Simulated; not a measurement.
# K4Hf2, a composed functional: a self-consistent calculation at fixed positions

Program: an electronic-structure code (development build), plane waves with its own PAW datasets. The cell is a known structure type with other elements put in, at an estimated volume. It was generated, and needn't be a real material.

## Input

Lengths are in Å, energies in eV and positions fractional. Keys for the starting density, mixing and convergence are left out.

```yaml
crystal:
  lattice:
    - [3.346566, 5.790574, 0.0]
    - [3.346566, -5.790574, 0.0]
    - [0.0, 0.0, -7.058212]
  atoms:
    - { symbol: K, position: [0.6667, 0.3333, 0.75] }
    - { symbol: K, position: [0.3333, 0.6667, 0.25] }
    - { symbol: Hf, position: [0.3333, 0.6667, 0.75] }
    - { symbol: Hf, position: [0.6667, 0.3333, 0.25] }
    - { symbol: K, position: [0.0, 0.0, 0.0] }
    - { symbol: K, position: [0.0, 0.0, 0.5] }
kpoints:
  mp_grid: { grid: [2, 2, 2], shift: [0, 0, 0] }
magnetization:
  spin_polarized: false
scf:
  occupations: { method: fermi_dirac }
hamiltonian:
  pseudopotentials: { kind: paw }
  xc:
    exchange: pbe
    correlation: pbe
    exx: { coeff: 0.446, omega: 0.2 }
basis:
  ecutwfc: 420
```

## Result

The hybrid ran on the mesh above. Its free energy and density were then corrected to a 3×3×3 mesh, by adding the change that a PBE run showed between the two meshes.

- Free energy: -37590.2163 eV per cell, -6265.0361 eV per atom (its zero depends on the PAW datasets)
- Valence electrons: 88
- k-points at the start of the run: 6
- Spin: not polarised

Electrons near each atom are the smooth valence density's integral over a sphere (radii in Å: K 1.40, Hf 1.40). The spheres may overlap, only waves up to 11 Å⁻¹ are summed, and the values aren't ionic charges.

| Atom | Electrons |
|---|---|
| K 1 | 7.86 |
| K 2 | 7.86 |
| Hf 3 | 23.48 |
| Hf 4 | 23.48 |
| K 5 | 7.83 |
| K 6 | 7.83 |

Long-wave Fourier components of the smooth valence density, as its integral over the cell times exp(-iG·r), in electrons:

| h k l | d, Å | Re | Im |
|---|---|---|---|
| 0 1 0 | 5.795 | -15.6 | 0.00 |
| 1 0 0 | 5.795 | -15.6 | 0.00 |
| 1 -1 0 | 5.791 | -15.6 | 0.00 |
| 0 1 1 | 4.479 | -24.9 | 0.00 |
| 0 1 -1 | 4.479 | 24.9 | 0.00 |
| 1 0 1 | 4.479 | 24.9 | 0.00 |
| 1 0 -1 | 4.479 | -24.9 | 0.00 |
| 1 -1 1 | 4.477 | -24.9 | 0.00 |
| 1 -1 -1 | 4.477 | 24.9 | 0.00 |
| 0 0 2 | 3.529 | -36.5 | 0.00 |
| 1 1 0 | 3.347 | 58.5 | 0.00 |
| 1 -2 0 | 3.344 | 58.6 | 0.00 |
| 2 -1 0 | 3.344 | 58.6 | 0.00 |
| 0 1 2 | 3.014 | 32.3 | 0.00 |

This state isn't known to be the ground state.
